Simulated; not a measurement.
# Cr2Sb2, r2SCAN +U: a self-consistent calculation at fixed positions

Program: an electronic-structure code (development build), plane waves with its own PAW datasets. The cell is a known structure type with other elements put in, at an estimated volume. It was generated, and needn't be a real material.

## Input

Lengths are in Å, energies in eV and positions fractional. Keys for the starting density, mixing and convergence are left out.

```yaml
crystal:
  lattice:
    - [5.58008671, 2.79004336, 2.79004336]
    - [2.79004336, 5.58008671, 2.79004336]
    - [2.79004336, 2.79004336, 5.58008671]
  atoms:
    - { symbol: Cr, position: [0.0, 0.0, 0.0], spin: 3.0 }
    - { symbol: Cr, position: [0.5, 0.5, 0.5], spin: -3.0 }
    - { symbol: Sb, position: [0.25, 0.25, 0.25] }
    - { symbol: Sb, position: [0.75, 0.75, 0.75] }
kpoints:
  mp_grid: { grid: [5, 5, 5], shift: [0.0, 0.0, 0.0] }
magnetization:
  spin_polarized: true
scf:
  occupations: { method: fermi_dirac, width: 0.0363 }
hamiltonian:
  pseudopotentials: { kind: paw }
  xc: r2scan
  hubbard:
    projectors: all-electron-ortho-atomic
    sites: [{ species: Cr, l: d, u_eff: 4.69 }]
basis:
  ecutwfc: 500
```

## Result

- Free energy: -19759.7806 eV per cell, -4939.9451 eV per atom (its zero depends on the PAW datasets)
- Energy extrapolated to zero smearing: -19759.7770 eV per cell
- Valence electrons: 58
- k-points at the start of the run: 19
- Spin: collinear
- Total spin moment of the cell: about 0.0 μB

Electrons near each atom are the smooth valence density's integral over a sphere (radii in Å: Cr 1.40, Sb 1.40). The spheres may overlap, only waves up to 11 Å⁻¹ are summed, and the values aren't ionic charges. The spin moments are the program's own, from other spheres that don't overlap.

| Atom | Electrons | Spin moment, μB |
|---|---|---|
| Cr 1 | 13.11 | 4.05 |
| Cr 2 | 13.11 | -4.05 |
| Sb 3 | 13.23 | 0.00 |
| Sb 4 | 13.23 | 0.00 |

Long-wave Fourier components of the smooth valence density, as the integral over the cell of the density times exp(-iG·r), in electrons:

| h k l | d, Å | Re | Im |
|---|---|---|---|
| 2 2 2 | 3.222 | 0.86 | 0.00 |
| 0 1 1 | 3.222 | 0.83 | 0.00 |
| 1 0 1 | 3.222 | 0.83 | 0.00 |
| 1 1 0 | 3.222 | 0.83 | 0.00 |
| 1 1 2 | 2.790 | 34.5 | 0.00 |
| 1 2 1 | 2.790 | 34.5 | 0.00 |
| 2 1 1 | 2.790 | 34.5 | 0.00 |
| 2 3 3 | 1.973 | 24.7 | 0.00 |
| 3 2 3 | 1.973 | 24.7 | 0.00 |
| 3 3 2 | 1.973 | 24.7 | 0.00 |
| 0 1 -1 | 1.973 | 24.7 | 0.00 |
| 1 0 -1 | 1.973 | 24.7 | 0.00 |
| 1 -1 0 | 1.973 | 24.7 | 0.00 |
| 3 3 4 | 1.683 | 1.64 | 0.00 |

This state isn't known to be the ground state.
